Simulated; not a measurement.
# Ti2O4, a composed functional: a self-consistent calculation at fixed positions

Program: an electronic-structure code (development build), plane waves with its own PAW datasets. The cell is strained, with displaced atoms. It was generated, and needn't be a real material.

## Input

Lengths are in Å, energies in eV and positions fractional. Keys for the starting density, mixing and convergence are left out.

```yaml
crystal:
  lattice:
    - [-1.88661785, 1.87993647, 4.75096043]
    - [1.89268944, -1.88032328, 4.75352749]
    - [1.87878944, 1.87249487, -4.75111418]
  atoms:
    - { symbol: Ti, position: [0.01577288, 0.99561644, 0.02116006], spin: 1.0 }
    - { symbol: Ti, position: [0.79728254, 0.30069472, 0.58748954], spin: 1.0 }
    - { symbol: O, position: [0.17735552, 0.14900575, 0.98485578] }
    - { symbol: O, position: [0.89090977, 0.42404402, 0.49001314] }
    - { symbol: O, position: [0.55089069, 0.08135873, 0.50712792] }
    - { symbol: O, position: [0.83096623, 0.83714583, 0.0031595] }
kpoints:
  mp_grid: { grid: [3, 3, 4], shift: [0, 0, 0] }
magnetization:
  spin_polarized: true
scf:
  occupations: { method: fermi_dirac }
hamiltonian:
  pseudopotentials: { kind: paw }
  xc: { preset: r2scan0, exx: 0.054 }
basis:
  ecutwfc: 500
```

## Result

The hybrid ran on the mesh above. Its free energy and density were then corrected to a 5×5×7 mesh, by adding the change that an r2SCAN run showed between the two meshes.

- Free energy: -7283.6428 eV per cell, -1213.9405 eV per atom (its zero depends on the PAW datasets)
- Valence electrons: 48
- k-points at the start of the run: 19
- Spin: collinear, with every site's spin moment under 0.01 μB

Electrons near each atom are the smooth valence density's integral over a sphere (radii in Å: Ti 1.40, O 0.95). The spheres may overlap, only waves up to 11 Å⁻¹ are summed, and the values aren't ionic charges.

| Atom | Electrons |
|---|---|
| Ti 1 | 13.80 |
| Ti 2 | 13.36 |
| O 3 | 5.95 |
| O 4 | 6.16 |
| O 5 | 5.88 |
| O 6 | 6.15 |

Long-wave Fourier components of the smooth valence density, as its integral over the cell times exp(-iG·r), in electrons:

| h k l | d, Å | Re | Im |
|---|---|---|---|
| 1 1 -1 | 4.752 | 0.61 | 2.25 |
| 0 1 0 | 3.507 | 11.0 | -11.8 |
| 1 0 -1 | 3.504 | 14.8 | -11.9 |
| 0 1 -1 | 3.490 | 11.1 | 13.2 |
| 1 0 0 | 3.490 | 13.9 | 11.4 |
| 1 -1 0 | 2.666 | 0.07 | -3.25 |
| 0 0 1 | 2.655 | 0.91 | 2.83 |
| 1 2 -1 | 2.427 | 1.47 | -1.74 |
| 2 1 -2 | 2.424 | -0.36 | -0.14 |
| 1 2 -2 | 2.421 | -2.03 | 3.15 |
| 2 1 -1 | 2.421 | -6.52 | 1.83 |
| 2 2 -2 | 2.376 | 5.84 | -0.63 |
| 0 2 -1 | 2.326 | 3.73 | 0.61 |
| 2 0 -1 | 2.324 | 2.96 | -1.74 |

This state isn't known to be the ground state. A hybrid can settle in a wrong state on a partly filled d or f shell, so these values are doubtful.
